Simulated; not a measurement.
# Rb2O4, a composed functional: a self-consistent calculation at fixed positions

Program: an electronic-structure code (development build), plane waves with its own PAW datasets. The cell is strained, with displaced atoms. It was generated, and needn't be a real material.

## Input

Lengths are in Å, energies in eV and positions fractional. Keys for the starting density, mixing and convergence are left out.

```yaml
crystal:
  lattice:
    - [-2.021782, 2.137867, 3.595028]
    - [4.308459, 0.0184, 0.148793]
    - [2.058581, 6.360755, -3.540915]
  atoms:
    - { symbol: Rb, position: [0.003872, 0.98153, 0.007547] }
    - { symbol: Rb, position: [0.507569, 0.018714, 0.497966] }
    - { symbol: O, position: [0.11546, 0.395685, 0.29961] }
    - { symbol: O, position: [0.604926, 0.417665, 0.781118] }
    - { symbol: O, position: [0.390704, 0.58459, 0.205185] }
    - { symbol: O, position: [0.886153, 0.594067, 0.70535] }
kpoints:
  mp_grid: { grid: [3, 3, 2], shift: [0, 0, 0] }
magnetization:
  spin_polarized: false
scf:
  occupations: { method: fermi_dirac }
hamiltonian:
  pseudopotentials: { kind: paw }
  xc:
    exchange: pbe
    correlation: pbe
    exx: { coeff: 0.191, omega: 0.27 }
basis:
  ecutwfc: 420
```

## Result

The hybrid ran on the mesh above. Its free energy and density were then corrected to a 4×5×3 mesh, by adding the change that a PBE run showed between the two meshes.

- Free energy: -8800.8248 eV per cell, -1466.8041 eV per atom (its zero depends on the PAW datasets)
- Valence electrons: 42
- k-points at the start of the run: 10
- Spin: not polarised

Electrons near each atom are the smooth valence density's integral over a sphere (radii in Å: Rb 1.40, O 0.95). The spheres may overlap, only waves up to 11 Å⁻¹ are summed, and the values aren't ionic charges.

| Atom | Electrons |
|---|---|
| Rb 1 | 7.45 |
| Rb 2 | 7.45 |
| O 3 | 5.71 |
| O 4 | 5.79 |
| O 5 | 5.71 |
| O 6 | 5.78 |

Long-wave Fourier components of the smooth valence density, as the integral over the cell of the density times exp(-iG·r), in electrons:

| h k l | d, Å | Re | Im |
|---|---|---|---|
| 0 0 1 | 7.306 | -0.67 | -0.32 |
| 1 0 0 | 4.245 | -0.31 | -0.06 |
| 0 1 0 | 3.821 | -5.90 | -0.21 |
| 0 1 1 | 3.785 | -0.38 | 1.09 |
| 1 0 1 | 3.691 | -5.52 | -0.82 |
| 0 0 2 | 3.653 | -6.29 | -0.85 |
| 1 -1 0 | 3.651 | 1.32 | -1.00 |
| 1 0 -1 | 3.649 | 18.1 | -0.27 |
| 1 -1 -1 | 3.600 | -5.99 | 0.17 |
| 0 1 -1 | 3.091 | 0.89 | 1.96 |
| 0 1 2 | 3.035 | 25.9 | 0.40 |
| 1 -1 1 | 3.011 | 25.6 | -0.33 |
| 1 -1 -2 | 2.926 | -0.17 | -0.04 |
| 1 0 2 | 2.787 | 1.21 | 0.06 |

This state isn't known to be the ground state.
